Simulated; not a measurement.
# Pb2Ag2Br2S2, HSE06: a self-consistent calculation at fixed positions

Program: an electronic-structure code (development build), plane waves with its own PAW datasets. The cell is a known structure type with other elements put in, at an estimated volume. It was generated, and needn't be a real material.

## Input

Lengths are in Å, energies in eV and positions fractional. Keys for the starting density, mixing and convergence are left out.

```yaml
crystal:
  lattice:
    - [4.190461, 0.0, 0.0]
    - [0.0, 4.190461, 0.0]
    - [0.0, 0.0, 11.65245]
  atoms:
    - { symbol: Pb, position: [0.25, 0.25, 0.8912] }
    - { symbol: Pb, position: [0.75, 0.75, 0.1088] }
    - { symbol: Ag, position: [0.25, 0.25, 0.3447] }
    - { symbol: Ag, position: [0.75, 0.75, 0.6553] }
    - { symbol: Br, position: [0.25, 0.25, 0.596] }
    - { symbol: Br, position: [0.75, 0.75, 0.404] }
    - { symbol: S, position: [0.75, 0.25, 0.0] }
    - { symbol: S, position: [0.25, 0.75, 0.0] }
kpoints:
  mp_grid: { grid: [3, 3, 1], shift: [0, 0, 0] }
magnetization:
  spin_polarized: false
scf:
  occupations: { method: fermi_dirac, width: 0.0122 }
hamiltonian:
  pseudopotentials: { kind: paw }
  xc: hse06
basis:
  ecutwfc: 420
```

## Result

The hybrid ran on the mesh above. Its free energy and density were then corrected to a 4×4×2 mesh, by adding the change that a PBE run showed between the two meshes.

- Free energy: -46380.9078 eV per cell, -5797.6135 eV per atom (its zero depends on the PAW datasets)
- Valence electrons: 92
- k-points at the start of the run: 3
- Spin: not polarised

Electrons near each atom are the smooth valence density's integral over a sphere (radii in Å: Pb 1.40, Ag 1.40, Br 1.40, S 1.32). The spheres may overlap, only waves up to 11 Å⁻¹ are summed, and the values aren't ionic charges.

| Atom | Electrons |
|---|---|
| Pb 1 | 12.33 |
| Pb 2 | 12.33 |
| Ag 3 | 17.76 |
| Ag 4 | 17.76 |
| Br 5 | 6.05 |
| Br 6 | 6.05 |
| S 7 | 5.81 |
| S 8 | 5.81 |

Long-wave Fourier components of the smooth valence density, as its integral over the cell times exp(-iG·r), in electrons:

| h k l | d, Å | Re | Im |
|---|---|---|---|
| 0 0 1 | 11.652 | 0.44 | 0.00 |
| 0 0 2 | 5.826 | 5.99 | 0.00 |
| 0 1 1 | 3.943 | -7.57 | 0.00 |
| 0 1 -1 | 3.943 | 7.57 | 0.00 |
| 1 0 1 | 3.943 | -7.57 | 0.00 |
| 1 0 -1 | 3.943 | 7.57 | 0.00 |
| 0 0 3 | 3.884 | 29.6 | 0.00 |
| 0 1 2 | 3.402 | 35.5 | 0.00 |
| 0 1 -2 | 3.402 | -35.5 | 0.00 |
| 1 0 2 | 3.402 | 35.5 | 0.00 |
| 1 0 -2 | 3.402 | -35.5 | 0.00 |
| 1 1 0 | 2.963 | -40.3 | 0.00 |
| 1 -1 0 | 2.963 | 40.3 | 0.00 |
| 0 0 4 | 2.913 | -30.3 | 0.00 |

This state isn't known to be the ground state.
